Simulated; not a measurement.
# CuMn3N, LDA with spin-orbit coupling: a self-consistent calculation at fixed positions

Program: an electronic-structure code (development build), plane waves with its own PAW datasets. The cell is a known structure type with other elements put in, at an estimated volume. It was generated, and needn't be a real material.

## Input

Lengths are in Å, energies in eV and positions fractional. Keys for the starting density, mixing and convergence are left out.

```yaml
crystal:
  lattice:
    - [3.754966, 0.0, 0.0]
    - [0.0, 3.754966, 0.0]
    - [0.0, 0.0, 3.754966]
  atoms:
    - { symbol: Cu, position: [0.0, 0.0, 0.0], spin: 1, spin_axis: [0.37828, -0.68929, -0.61788] }
    - { symbol: Mn, position: [0.0, 0.5, 0.5], spin: 4.5, spin_axis: [0.37828, -0.68929, -0.61788] }
    - { symbol: Mn, position: [0.5, 0.0, 0.5], spin: 4.5, spin_axis: [0.37828, -0.68929, -0.61788] }
    - { symbol: Mn, position: [0.5, 0.5, 0.0], spin: 4.5, spin_axis: [0.37828, -0.68929, -0.61788] }
    - { symbol: "N", position: [0.5, 0.5, 0.5] }
kpoints:
  mp_grid: { grid: [5, 5, 5], shift: [0.0, 0.0, 0.0] }
magnetization:
  noncollinear: true
  spin_orbit: true
scf:
  occupations: { method: cold, width: 0.0615 }
hamiltonian:
  pseudopotentials: { kind: paw_fr }
  xc: lda
basis:
  ecutwfc: 420
```

## Result

- Free energy: -18455.0108 eV per cell, -3691.0022 eV per atom (its zero depends on the PAW datasets)
- Energy extrapolated to zero smearing: -18455.0115 eV per cell
- Valence electrons: 69
- k-points at the start of the run: 63
- Spin: spinor wavefunctions
- Total spin moment of the cell: about (0.0, 0.0, 0.0) μB

Electrons near each atom are the smooth valence density's integral over a sphere (radii in Å: Cu 1.40, Mn 1.40, N 1.02). The spheres may overlap, only waves up to 11 Å⁻¹ are summed, and the values aren't ionic charges. The spin moments are the program's own, under a smooth weight round each atom that overlaps its neighbours', so an atom can show some of a neighbour's spin and they needn't add up to the total.

| Atom | Electrons | Spin moment (x, y, z), μB |
|---|---|---|
| Cu 1 | 18.83 | 0.00, 0.00, 0.00 |
| Mn 2 | 15.36 | -1.44, -0.66, -0.66 |
| Mn 3 | 15.36 | 0.71, 1.39, -0.71 |
| Mn 4 | 15.36 | 0.73, -0.74, 1.36 |
| N 5 | 5.39 | 0.00, 0.00, 0.00 |

Long-wave Fourier components of the smooth valence density, as its integral over the cell times exp(-iG·r), in electrons:

| h k l | d, Å | Re | Im |
|---|---|---|---|
| 0 0 1 | 3.755 | 0.39 | 0.00 |
| 0 1 0 | 3.755 | 0.39 | 0.00 |
| 1 0 0 | 3.755 | 0.39 | 0.00 |
| 0 1 1 | 2.655 | 7.09 | 0.00 |
| 0 1 -1 | 2.655 | 7.09 | 0.00 |
| 1 0 1 | 2.655 | 7.09 | 0.00 |
| 1 0 -1 | 2.655 | 7.09 | 0.00 |
| 1 1 0 | 2.655 | 7.09 | 0.00 |
| 1 -1 0 | 2.655 | 7.09 | 0.00 |
| 1 1 1 | 2.168 | 33.9 | 0.00 |
| 1 1 -1 | 2.168 | 33.9 | 0.00 |
| 1 -1 1 | 2.168 | 33.9 | 0.00 |
| 1 -1 -1 | 2.168 | 33.9 | 0.00 |
| 0 0 2 | 1.877 | 33.5 | 0.00 |

This state isn't known to be the ground state.
